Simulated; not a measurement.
# B6AsK, a composed functional: a self-consistent calculation at fixed positions

Program: an electronic-structure code (development build), plane waves with its own PAW datasets. The cell is a known structure type with other elements put in, at an estimated volume. It was generated, and needn't be a real material.

## Input

Lengths are in Å, energies in eV and positions fractional. Keys for the starting density, mixing and convergence are left out.

```yaml
crystal:
  lattice:
    - [3.34575, 1.93167, 2.195007]
    - [-3.34575, 1.93167, 2.195007]
    - [0.0, -3.86334, 2.195007]
  atoms:
    - { symbol: B, position: [0.269, 0.269, 0.918] }
    - { symbol: B, position: [0.918, 0.269, 0.269] }
    - { symbol: B, position: [0.269, 0.918, 0.269] }
    - { symbol: B, position: [0.731, 0.731, 0.082] }
    - { symbol: B, position: [0.082, 0.731, 0.731] }
    - { symbol: B, position: [0.731, 0.082, 0.731] }
    - { symbol: As, position: [0.0, 0.0, 0.0] }
    - { symbol: K, position: [0.5, 0.5, 0.5] }
kpoints:
  mp_grid: { grid: [3, 3, 3], shift: [0, 0, 0] }
magnetization:
  spin_polarized: false
scf:
  occupations: { method: gaussian, width: 0.2806 }
hamiltonian:
  pseudopotentials: { kind: paw }
  xc:
    exchange: hjs_pbesol
    correlation: pbesol
    exx: { coeff: 0.191, omega: 0.265 }
basis:
  ecutwfc: 420
```

## Result

The hybrid ran on the mesh above. Its free energy and density were then corrected to a 4×4×4 mesh, by adding the change that a PBEsol run showed between the two meshes.

- Free energy: -7234.9758 eV per cell, -904.3720 eV per atom (its zero depends on the PAW datasets)
- Valence electrons: 42
- k-points at the start of the run: 6
- Spin: not polarised

Electrons near each atom are the smooth valence density's integral over a sphere (radii in Å: B 1.15, As 1.40, K 1.40). The spheres may overlap, only waves up to 11 Å⁻¹ are summed, and the values aren't ionic charges.

| Atom | Electrons |
|---|---|
| B 1 | 2.94 |
| B 2 | 2.94 |
| B 3 | 2.94 |
| B 4 | 2.94 |
| B 5 | 2.94 |
| B 6 | 2.94 |
| As 7 | 17.34 |
| K 8 | 8.40 |

Long-wave Fourier components of the smooth valence density, as its integral over the cell times exp(-iG·r), in electrons:

| h k l | d, Å | Re | Im |
|---|---|---|---|
| 0 1 0 | 4.350 | 8.01 | 0.00 |
| 1 0 0 | 4.350 | 8.01 | 0.00 |
| 0 0 1 | 4.350 | 8.01 | 0.00 |
| 0 1 -1 | 3.346 | 15.7 | 0.00 |
| 1 0 -1 | 3.346 | 15.7 | 0.00 |
| 1 -1 0 | 3.346 | 15.7 | 0.00 |
| 1 1 0 | 2.863 | 14.2 | 0.00 |
| 0 1 1 | 2.863 | 14.2 | 0.00 |
| 1 0 1 | 2.863 | 14.2 | 0.00 |
| 1 1 -1 | 2.652 | 6.92 | 0.00 |
| 1 -1 1 | 2.652 | 6.92 | 0.00 |
| 1 -1 -1 | 2.652 | 6.92 | 0.00 |
| 1 1 1 | 2.195 | 0.87 | 0.00 |
| 0 2 0 | 2.175 | 9.65 | 0.00 |

This state isn't known to be the ground state.
